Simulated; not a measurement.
# P3Si2Tb2, PBE: a self-consistent calculation at fixed positions

Program: an electronic-structure code (development build), plane waves with its own PAW datasets. The cell is disordered. It was generated, and needn't be a real material.

## Input

Lengths are in Å, energies in eV and positions fractional. Keys for the starting density, mixing and convergence are left out.

```yaml
crystal:
  lattice:
    - [4.946156, 0.278113, -0.222164]
    - [1.077389, 5.43131, -0.513894]
    - [0.304099, -0.813719, 5.575889]
  atoms:
    - { symbol: P, position: [0.468655, 0.704457, 0.361983] }
    - { symbol: P, position: [0.16523, 0.406882, 0.872168] }
    - { symbol: P, position: [0.338712, 0.777178, 0.927012] }
    - { symbol: Si, position: [0.797917, 0.783793, 0.093884] }
    - { symbol: Si, position: [0.765038, 0.345068, 0.080047] }
    - { symbol: Tb, position: [0.883954, 0.951111, 0.618966] }
    - { symbol: Tb, position: [0.292231, 0.23602, 0.326176] }
kpoints:
  mp_grid: { grid: [4, 4, 4], shift: [0.0, 0.5, 0.5] }
magnetization:
  spin_polarized: false
scf:
  occupations: { method: fermi_dirac }
  lower_state_search: "off"
hamiltonian:
  pseudopotentials: { kind: paw }
  xc: pbe
basis:
  ecutwfc: 420
```

## Result

- Free energy: -23417.5381 eV per cell, -3345.3626 eV per atom (its zero depends on the PAW datasets)
- Energy extrapolated to zero smearing: -23416.7430 eV per cell
- Valence electrons: 61
- k-points at the start of the run: 32
- Spin: not polarised

Electrons near each atom are the smooth valence density's integral over a sphere (radii in Å: P 1.39, Si 1.40, Tb 1.40). The spheres may overlap, only waves up to 11 Å⁻¹ are summed, and the values aren't ionic charges.

| Atom | Electrons |
|---|---|
| P 1 | 4.58 |
| P 2 | 4.52 |
| P 3 | 4.45 |
| Si 4 | 3.44 |
| Si 5 | 3.37 |
| Tb 6 | 16.89 |
| Tb 7 | 16.95 |

Long-wave Fourier components of the smooth valence density, as its integral over the cell times exp(-iG·r), in electrons:

| h k l | d, Å | Re | Im |
|---|---|---|---|
| 0 0 1 | 5.493 | -10.8 | -4.73 |
| 0 1 0 | 5.238 | 12.0 | -5.51 |
| 1 0 0 | 4.790 | 4.90 | -6.21 |
| 0 1 -1 | 4.317 | 1.30 | -4.49 |
| 1 1 0 | 4.103 | -6.03 | 11.1 |
| 1 0 1 | 3.724 | -17.5 | 10.9 |
| 1 1 -1 | 3.509 | 7.53 | -23.2 |
| 1 0 -1 | 3.506 | 9.64 | -12.2 |
| 0 1 1 | 3.419 | -22.6 | 9.46 |
| 1 -1 0 | 3.152 | 21.0 | 4.72 |
| 1 1 1 | 3.103 | -5.97 | 5.35 |
| 1 -1 1 | 2.971 | -21.4 | -4.85 |
| 0 0 2 | 2.746 | -4.31 | 0.68 |
| 0 1 -2 | 2.700 | -10.1 | 17.4 |

This state isn't known to be the ground state.
